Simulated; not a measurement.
# Ag2Hf2Sb4, revPBE: a self-consistent calculation at fixed positions

Program: an electronic-structure code (development build), plane waves with its own PAW datasets. The cell is a known structure type with other elements put in, then strained and with its atoms displaced. It was generated, and needn't be a real material.

## Input

Lengths are in Å, energies in eV and positions fractional. Keys for the starting density, mixing and convergence are left out.

```yaml
crystal:
  lattice:
    - [4.158325, 0.016356, 0.015064]
    - [0.016356, 4.12239, -0.044833]
    - [0.037278, -0.110947, 10.550641]
  atoms:
    - { symbol: Ag, position: [0.754827, 0.247354, 0.9992] }
    - { symbol: Ag, position: [0.237558, 0.737911, 0.001754] }
    - { symbol: Hf, position: [0.254235, 0.261066, 0.76539] }
    - { symbol: Hf, position: [0.747858, 0.76079, 0.237228] }
    - { symbol: Sb, position: [0.258814, 0.230403, 0.316871] }
    - { symbol: Sb, position: [0.745846, 0.749749, 0.681354] }
    - { symbol: Sb, position: [0.747185, 0.240476, 0.497914] }
    - { symbol: Sb, position: [0.260817, 0.742868, 0.500318] }
kpoints:
  mp_grid: { grid: [4, 5, 2], shift: [0.5, 0.5, 0.5] }
magnetization:
  spin_polarized: false
scf:
  occupations: { method: fermi_dirac, width: 0.0182 }
  lower_state_search: "off"
hamiltonian:
  pseudopotentials: { kind: paw }
  xc: revpbe
basis:
  ecutwfc: 420
```

## Result

- Free energy: -72610.1178 eV per cell, -9076.2647 eV per atom (its zero depends on the PAW datasets)
- Energy extrapolated to zero smearing: -72610.1160 eV per cell
- Valence electrons: 150
- k-points at the start of the run: 20
- Spin: not polarised

Electrons near each atom are the smooth valence density's integral over a sphere (radii in Å: Ag 1.40, Hf 1.40, Sb 1.40). The spheres may overlap, only waves up to 11 Å⁻¹ are summed, and the values aren't ionic charges.

| Atom | Electrons |
|---|---|
| Ag 1 | 17.98 |
| Ag 2 | 17.98 |
| Hf 3 | 23.72 |
| Hf 4 | 23.75 |
| Sb 5 | 13.40 |
| Sb 6 | 13.39 |
| Sb 7 | 13.38 |
| Sb 8 | 13.38 |

Long-wave Fourier components of the smooth valence density, as its integral over the cell times exp(-iG·r), in electrons:

| h k l | d, Å | Re | Im |
|---|---|---|---|
| 0 0 1 | 10.549 | 0.87 | -0.37 |
| 0 0 2 | 5.274 | -2.65 | 0.62 |
| 1 0 0 | 4.158 | -1.03 | 0.09 |
| 0 1 0 | 4.122 | 0.58 | 0.06 |
| 1 0 1 | 3.878 | 23.0 | -0.41 |
| 0 1 -1 | 3.867 | -21.8 | 3.43 |
| 1 0 -1 | 3.859 | -17.3 | -0.44 |
| 0 1 1 | 3.811 | 18.6 | -4.44 |
| 0 0 3 | 3.516 | 17.3 | -0.01 |
| 0 1 -2 | 3.282 | -22.7 | -0.52 |
| 1 0 2 | 3.277 | 21.8 | -0.19 |
| 1 0 -2 | 3.254 | -17.9 | 0.37 |
| 0 1 2 | 3.214 | 19.6 | 0.45 |
| 1 1 0 | 2.939 | -9.32 | 3.96 |

This state isn't known to be the ground state.
